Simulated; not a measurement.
# Ga2SiMn3Ho3, PBE: a self-consistent calculation at fixed positions

Program: an electronic-structure code (development build), plane waves with its own PAW datasets. The cell is strained, with displaced atoms. It was generated, and needn't be a real material.

## Input

Lengths are in Å, energies in eV and positions fractional. Keys for the starting density, mixing and convergence are left out.

```yaml
crystal:
  lattice:
    - [3.65944, 6.090313, -0.040286]
    - [-3.384975, 5.931851, 0.060842]
    - [-0.061734, 0.007245, 4.366246]
  atoms:
    - { symbol: Ga, position: [0.34449, 0.318262, 0.021844] }
    - { symbol: Ga, position: [0.657049, 0.676095, 0.994435] }
    - { symbol: Si, position: [0.017233, 0.982985, 0.492403] }
    - { symbol: Mn, position: [0.239409, 0.774626, 0.994668] }
    - { symbol: Mn, position: [0.783735, 0.975665, 0.985597] }
    - { symbol: Mn, position: [0.008316, 0.230794, 0.994546] }
    - { symbol: Ho, position: [0.563914, 0.45427, 0.497361] }
    - { symbol: Ho, position: [0.43036, 0.999783, 0.505076] }
    - { symbol: Ho, position: [0.991925, 0.585698, 0.506233] }
kpoints:
  mp_grid: { grid: [3, 3, 4], shift: [0.0, 0.5, 0.5] }
magnetization:
  spin_polarized: false
scf:
  occupations: { method: fermi_dirac }
  lower_state_search: "off"
hamiltonian:
  pseudopotentials: { kind: paw }
  xc: pbe
basis:
  ecutwfc: 420
```

## Result

- Free energy: -53848.4942 eV per cell, -5983.1660 eV per atom (its zero depends on the PAW datasets)
- Energy extrapolated to zero smearing: -53847.3453 eV per cell
- Valence electrons: 138
- k-points at the start of the run: 18
- Spin: not polarised

Electrons near each atom are the smooth valence density's integral over a sphere (radii in Å: Ga 1.40, Si 1.40, Mn 1.40, Ho 1.40). The spheres may overlap, only waves up to 11 Å⁻¹ are summed, and the values aren't ionic charges.

| Atom | Electrons |
|---|---|
| Ga 1 | 12.07 |
| Ga 2 | 12.19 |
| Si 3 | 3.21 |
| Mn 4 | 14.25 |
| Mn 5 | 14.20 |
| Mn 6 | 14.17 |
| Ho 7 | 18.94 |
| Ho 8 | 18.98 |
| Ho 9 | 18.97 |

Long-wave Fourier components of the smooth valence density, as its integral over the cell times exp(-iG·r), in electrons:

| h k l | d, Å | Re | Im |
|---|---|---|---|
| 1 0 0 | 6.196 | -8.06 | -0.93 |
| 1 1 0 | 6.006 | -8.42 | -2.65 |
| 0 1 0 | 5.955 | -5.09 | 6.42 |
| 0 0 1 | 4.365 | 6.78 | 1.67 |
| 1 0 -1 | 3.607 | 16.3 | -2.35 |
| 0 1 1 | 3.566 | 14.5 | -0.36 |
| 2 1 0 | 3.550 | -6.81 | 5.59 |
| 1 1 1 | 3.538 | 13.8 | -0.47 |
| 1 0 1 | 3.530 | 12.6 | 0.68 |
| 1 1 -1 | 3.524 | 12.3 | 0.08 |
| 1 -1 0 | 3.518 | 1.57 | -5.65 |
| 0 1 -1 | 3.477 | 18.4 | -3.67 |
| 1 2 0 | 3.414 | -8.75 | -0.74 |
| 2 0 0 | 3.098 | 16.7 | 3.71 |

This state isn't known to be the ground state.
